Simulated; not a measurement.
# Cd2Pd, PBE with spin-orbit coupling: a self-consistent calculation at fixed positions

Program: an electronic-structure code (development build), plane waves with its own PAW datasets. The cell is a known structure type with other elements put in, then strained and with its atoms displaced. It was generated, and needn't be a real material.

## Input

Lengths are in Å, energies in eV and positions fractional. Keys for the starting density, mixing and convergence are left out.

```yaml
crystal:
  lattice:
    - [4.632892, 0.004682, -0.029515]
    - [0.004682, 4.623242, 0.004064]
    - [-0.018344, 0.002526, 2.881983]
  atoms:
    - { symbol: Cd, position: [0.035082, 0.532148, 0.434704] }
    - { symbol: Cd, position: [0.456743, 0.977221, 0.613082] }
    - { symbol: Pd, position: [0.979762, 0.972107, 0.060308], spin: 1, spin_axis: [-0.00636, 0.00088, 0.99998] }
kpoints:
  mp_grid: { grid: [4, 4, 6], shift: [0.5, 0.5, 0.0] }
magnetization:
  noncollinear: true
  spin_orbit: true
scf:
  occupations: { method: fermi_dirac, width: 0.0311 }
hamiltonian:
  pseudopotentials: { kind: paw_fr }
  xc: pbe
basis:
  ecutwfc: 420
```

## Result

- Free energy: -23489.0153 eV per cell, -7829.6718 eV per atom (its zero depends on the PAW datasets)
- Energy extrapolated to zero smearing: -23489.0114 eV per cell
- Valence electrons: 58
- k-points at the start of the run: 96
- Spin: spinor wavefunctions, with every site's spin moment under 0.01 μB

Electrons near each atom are the smooth valence density's integral over a sphere (radii in Å: Cd 1.40, Pd 1.40). The spheres may overlap, only waves up to 11 Å⁻¹ are summed, and the values aren't ionic charges.

| Atom | Electrons |
|---|---|
| Cd 1 | 19.00 |
| Cd 2 | 18.89 |
| Pd 3 | 17.56 |

Long-wave Fourier components of the smooth valence density, as its integral over the cell times exp(-iG·r), in electrons:

| h k l | d, Å | Re | Im |
|---|---|---|---|
| 1 0 0 | 4.633 | 15.0 | -6.21 |
| 0 1 0 | 4.623 | 14.9 | 8.31 |
| 1 1 0 | 3.276 | -14.1 | 3.81 |
| 1 -1 0 | 3.269 | -15.9 | -2.19 |
| 0 0 1 | 2.882 | -11.4 | -0.88 |
| 1 0 -1 | 2.461 | 5.51 | 21.0 |
| 0 1 1 | 2.447 | 10.9 | 6.57 |
| 0 1 -1 | 2.444 | 9.93 | -10.1 |
| 1 0 1 | 2.433 | 8.30 | -9.35 |
| 2 0 0 | 2.316 | 27.8 | 3.17 |
| 0 2 0 | 2.312 | 28.8 | 1.93 |
| 1 -1 -1 | 2.173 | 23.9 | 6.01 |
| 1 1 -1 | 2.172 | 17.6 | 6.89 |
| 1 1 1 | 2.155 | 27.9 | -3.68 |

This state isn't known to be the ground state.
